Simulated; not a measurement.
# Ge6Ta3, r2SCAN: a self-consistent calculation at fixed positions

Program: an electronic-structure code (development build), plane waves with its own PAW datasets. The cell is a slab in vacuum. It was generated, and needn't be a real material.

## Input

Lengths are in Å, energies in eV and positions fractional. Keys for the starting density, mixing and convergence are left out.

```yaml
crystal:
  lattice:
    - [6.657623, 0.0, 0.0]
    - [-0.039457, -4.973025, 0.0]
    - [0.0, 0.0, 20.54092691]
  atoms:
    - { symbol: Ge, position: [0.499745, 0.532848, 0.55749577] }
    - { symbol: Ge, position: [0.85578, 0.56323, 0.47657442] }
    - { symbol: Ge, position: [0.181452, 0.260336, 0.44683833] }
    - { symbol: Ge, position: [0.514276, 0.068616, 0.49296359] }
    - { symbol: Ge, position: [0.847183, 0.032645, 0.54595062] }
    - { symbol: Ge, position: [0.210123, 0.27716, 0.58619199] }
    - { symbol: Ta, position: [0.514049, 0.594831, 0.41380801] }
    - { symbol: Ta, position: [0.785986, 0.03338, 0.42264418] }
    - { symbol: Ta, position: [0.210072, 0.726298, 0.51952143] }
kpoints:
  mp_grid: { grid: [3, 4, 1], shift: [0.0, 0.0, 0.0] }
magnetization:
  spin_polarized: false
scf:
  occupations: { method: cold, width: 0.0469 }
  lower_state_search: "off"
hamiltonian:
  pseudopotentials: { kind: paw }
  xc: r2scan
efield:
  axis: 3
  dipole_correction: true
basis:
  ecutwfc: 500
```

## Result

- Free energy: -55640.5267 eV per cell, -6182.2807 eV per atom (its zero depends on the PAW datasets)
- Energy extrapolated to zero smearing: -55640.5255 eV per cell
- Valence electrons: 123
- k-points at the start of the run: 7
- Spin: not polarised

Electrons near each atom are the smooth valence density's integral over a sphere (radii in Å: Ge 1.40, Ta 1.40). The spheres may overlap, only waves up to 11 Å⁻¹ are summed, and the values aren't ionic charges.

| Atom | Electrons |
|---|---|
| Ge 1 | 13.25 |
| Ge 2 | 13.16 |
| Ge 3 | 12.96 |
| Ge 4 | 13.41 |
| Ge 5 | 12.92 |
| Ge 6 | 12.89 |
| Ta 7 | 11.00 |
| Ta 8 | 11.29 |
| Ta 9 | 11.37 |

Long-wave Fourier components of the smooth valence density, as its integral over the cell times exp(-iG·r), in electrons:

| h k l | d, Å | Re | Im |
|---|---|---|---|
| 0 0 1 | 20.541 | -114 | -2.14 |
| 0 0 2 | 10.271 | 88.9 | 3.06 |
| 0 0 3 | 6.847 | -56.1 | -2.39 |
| 1 0 0 | 6.657 | -7.64 | -1.18 |
| 1 0 1 | 6.333 | 14.5 | 2.32 |
| 1 0 -1 | 6.333 | -1.29 | -1.00 |
| 1 0 2 | 5.586 | -16.6 | -1.17 |
| 1 0 -2 | 5.586 | 8.75 | 2.70 |
| 0 0 4 | 5.135 | 24.1 | 0.79 |
| 0 1 0 | 4.973 | -2.89 | -10.8 |
| 0 1 1 | 4.833 | 5.22 | 8.17 |
| 0 1 -1 | 4.833 | -0.91 | 10.1 |
| 1 0 3 | 4.773 | 13.6 | -2.48 |
| 1 0 -3 | 4.773 | -11.9 | -2.96 |

This state isn't known to be the ground state.
